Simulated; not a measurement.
# AgCF8Au2, PBE: a self-consistent calculation at fixed positions

Program: an electronic-structure code (development build), plane waves with its own PAW datasets. The cell is a crystal's, with a point defect. It was generated, and needn't be a real material.

## Input

Lengths are in Å, energies in eV and positions fractional. Keys for the starting density, mixing and convergence are left out.

```yaml
crystal:
  lattice:
    - [0.000266, 5.556916, 0.006577]
    - [5.554941, 0.000266, 0.003332]
    - [2.774491, 2.772449, -5.200698]
  atoms:
    - { symbol: Ag, position: [0.231227, 0.276123, 0.492691] }
    - { symbol: C, position: [0.73237, 0.75925, 0.481652] }
    - { symbol: F, position: [0.547333, 0.027029, 0.237239] }
    - { symbol: F, position: [0.053041, 0.227025, 0.238709] }
    - { symbol: F, position: [0.200308, 0.737954, 0.221598] }
    - { symbol: F, position: [0.719089, 0.522393, 0.291365] }
    - { symbol: F, position: [0.922858, 0.757681, 0.797555] }
    - { symbol: F, position: [0.451068, 0.025436, 0.738781] }
    - { symbol: F, position: [0.285855, 0.446866, 0.736019] }
    - { symbol: F, position: [0.783561, 0.303721, 0.768039] }
    - { symbol: Au, position: [0.514939, 0.025367, 0.982725] }
    - { symbol: Au, position: [0.968536, 0.487895, 0.995594] }
kpoints:
  mp_grid: { grid: [4, 4, 4], shift: [0.5, 0.5, 0.0] }
magnetization:
  spin_polarized: false
scf:
  occupations: { method: gaussian, width: 0.022 }
hamiltonian:
  pseudopotentials: { kind: paw }
  xc: pbe
total_charge: -2
basis:
  ecutwfc: 420
```

## Result

- Free energy: -40568.0741 eV per cell, -3380.6728 eV per atom (its zero depends on the PAW datasets)
- Energy extrapolated to zero smearing: -40568.0731 eV per cell
- Valence electrons: 119
- k-points at the start of the run: 32
- Spin: not polarised

Electrons near each atom are the smooth valence density's integral over a sphere (radii in Å: Ag 1.40, C 1.06, F 0.96, Au 1.40). The spheres may overlap, only waves up to 11 Å⁻¹ are summed, and the values aren't ionic charges.

| Atom | Electrons |
|---|---|
| Ag 1 | 17.97 |
| C 2 | 3.03 |
| F 3 | 6.89 |
| F 4 | 6.80 |
| F 5 | 6.77 |
| F 6 | 6.74 |
| F 7 | 7.12 |
| F 8 | 6.88 |
| F 9 | 6.75 |
| F 10 | 6.94 |
| Au 11 | 19.79 |
| Au 12 | 19.61 |

Long-wave Fourier components of the smooth valence density, as its integral over the cell times exp(-iG·r), in electrons:

| h k l | d, Å | Re | Im |
|---|---|---|---|
| 0 0 1 | 5.206 | 13.9 | 0.96 |
| 1 0 0 | 4.907 | 1.50 | -7.27 |
| 0 1 0 | 4.903 | -3.82 | -19.1 |
| 0 1 1 | 4.899 | 6.84 | 10.0 |
| 1 0 1 | 4.897 | -0.27 | 14.0 |
| 1 1 1 | 3.929 | -22.9 | -2.46 |
| 1 -1 0 | 3.928 | -23.0 | -2.55 |
| 1 1 0 | 3.140 | -42.9 | 0.70 |
| 1 -1 -1 | 3.137 | -42.7 | -5.73 |
| 1 -1 1 | 3.135 | -37.5 | -7.19 |
| 1 1 2 | 3.132 | -32.7 | -4.92 |
| 1 0 -1 | 2.947 | 2.62 | 15.5 |
| 0 1 -1 | 2.945 | 1.24 | 9.91 |
| 0 1 2 | 2.942 | -2.63 | -11.2 |

This state isn't known to be the ground state.
